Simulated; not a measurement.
# Os2Si2Be, r2SCAN: a self-consistent calculation at fixed positions

Program: an electronic-structure code (development build), plane waves with its own PAW datasets. The cell is a known structure type with other elements put in, then strained and with its atoms displaced. It was generated, and needn't be a real material.

## Input

Lengths are in Å, energies in eV and positions fractional. Keys for the starting density, mixing and convergence are left out.

```yaml
crystal:
  lattice:
    - [-0.069094, 3.716205, 0.079882]
    - [3.947768, -0.069094, 0.015799]
    - [1.920412, 1.727867, -4.741453]
  atoms:
    - { symbol: Os, position: [0.778985, 0.236677, 0.496722] }
    - { symbol: Os, position: [0.252308, 0.719723, 0.509133] }
    - { symbol: Si, position: [0.417645, 0.39787, 0.267185] }
    - { symbol: Si, position: [0.604935, 0.588849, 0.755129] }
    - { symbol: Be, position: [0.993454, 0.020195, 0.956064] }
kpoints:
  mp_grid: { grid: [5, 5, 4], shift: [0.0, 0.0, 0.0] }
magnetization:
  spin_polarized: false
scf:
  occupations: { method: tetrahedron }
  lower_state_search: "off"
hamiltonian:
  pseudopotentials: { kind: paw }
  xc: r2scan
basis:
  ecutwfc: 500
```

## Result

- Free energy: -24162.9064 eV per cell, -4832.5813 eV per atom (its zero depends on the PAW datasets)
- Valence electrons: 42
- k-points at the start of the run: 51
- Spin: not polarised

Electrons near each atom are the smooth valence density's integral over a sphere (radii in Å: Os 1.40, Si 1.40, Be 1.31). The spheres may overlap, only waves up to 11 Å⁻¹ are summed, and the values aren't ionic charges.

| Atom | Electrons |
|---|---|
| Os 1 | 15.72 |
| Os 2 | 15.75 |
| Si 3 | 5.11 |
| Si 4 | 4.76 |
| Be 5 | 1.25 |

Long-wave Fourier components of the smooth valence density, as its integral over the cell times exp(-iG·r), in electrons:

| h k l | d, Å | Re | Im |
|---|---|---|---|
| 0 0 1 | 4.786 | -24.6 | 0.79 |
| 0 1 0 | 3.660 | -3.39 | -0.40 |
| 0 1 1 | 3.636 | -0.82 | 0.20 |
| 1 0 0 | 3.511 | -0.29 | 0.05 |
| 1 0 1 | 3.413 | -1.86 | 0.56 |
| 1 -1 0 | 2.754 | -14.3 | 3.84 |
| 1 1 1 | 2.656 | -14.3 | -0.42 |
| 0 1 -1 | 2.492 | 2.28 | 0.16 |
| 1 0 -1 | 2.471 | -0.93 | 0.09 |
| 0 1 2 | 2.470 | 1.44 | 0.01 |
| 1 -1 -1 | 2.413 | 13.7 | -3.01 |
| 0 0 2 | 2.393 | 12.9 | -0.28 |
| 1 0 2 | 2.371 | 0.83 | -0.07 |
| 1 -1 1 | 2.362 | 13.1 | -3.35 |

This state isn't known to be the ground state.
